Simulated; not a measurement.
# Ni2Nd2, PBE: a self-consistent calculation at fixed positions

Program: an electronic-structure code (development build), plane waves with its own PAW datasets. The cell is a known structure type with other elements put in, at an estimated volume. It was generated, and needn't be a real material.

## Input

Lengths are in Å, energies in eV and positions fractional. Keys for the starting density, mixing and convergence are left out.

```yaml
crystal:
  lattice:
    - [0.0, 2.82115259, 2.82115259]
    - [5.64230517, 0.0, 5.64230517]
    - [2.82115259, 2.82115259, 0.0]
  atoms:
    - { symbol: Ni, position: [0.0, 0.0, 0.0], spin: 2.0 }
    - { symbol: Ni, position: [0.0, 0.5, 0.0], spin: -2.0 }
    - { symbol: Nd, position: [0.5, 0.25, 0.5], spin: 3.0 }
    - { symbol: Nd, position: [0.5, 0.75, 0.5], spin: -3.0 }
kpoints:
  mp_grid: { grid: [6, 3, 6], shift: [0.0, 0.5, 0.0] }
magnetization:
  spin_polarized: true
scf:
  occupations: { method: fermi_dirac }
hamiltonian:
  pseudopotentials: { kind: paw }
  xc: pbe
basis:
  ecutwfc: 420
```

## Result

- Free energy: -26341.9348 eV per cell, -6585.4837 eV per atom (its zero depends on the PAW datasets)
- Energy extrapolated to zero smearing: -26341.8271 eV per cell
- Valence electrons: 64
- k-points at the start of the run: 56 (the crystal's symmetry wasn't imposed)
- Spin: collinear
- Total spin moment of the cell: about 0.0 μB

Electrons near each atom are the smooth valence density's integral over a sphere (radii in Å: Ni 1.38, Nd 1.40). The spheres may overlap, only waves up to 11 Å⁻¹ are summed, and the values aren't ionic charges. The spin moments are the program's own, from other spheres that don't overlap.

| Atom | Electrons | Spin moment, μB |
|---|---|---|
| Ni 1 | 17.53 | 0.00 |
| Ni 2 | 17.53 | 0.00 |
| Nd 3 | 11.64 | 3.15 |
| Nd 4 | 11.64 | -3.15 |

Long-wave Fourier components of the smooth valence density, as the integral over the cell of the density times exp(-iG·r), in electrons:

| h k l | d, Å | Re | Im |
|---|---|---|---|
| 0 0 1 | 3.258 | 13.9 | 0.00 |
| 1 0 0 | 3.258 | 13.9 | 0.00 |
| 1 2 1 | 3.258 | 13.9 | 0.00 |
| 0 2 0 | 3.258 | 13.9 | 0.00 |
| 1 0 1 | 2.821 | 38.5 | 0.00 |
| 0 2 1 | 2.821 | 38.5 | 0.00 |
| 1 2 0 | 2.821 | 38.5 | 0.00 |
| 1 0 -1 | 1.995 | 27.2 | 0.00 |
| 1 2 2 | 1.995 | 27.2 | 0.00 |
| 2 2 1 | 1.995 | 27.2 | 0.00 |
| 0 2 -1 | 1.995 | 27.2 | 0.00 |
| 1 -2 0 | 1.995 | 27.2 | 0.00 |
| 1 4 1 | 1.995 | 27.2 | 0.00 |
| 2 2 2 | 1.701 | 14.2 | 0.00 |

This state isn't known to be the ground state. An open f shell has many self-consistent states, and a run often ends in a higher one.
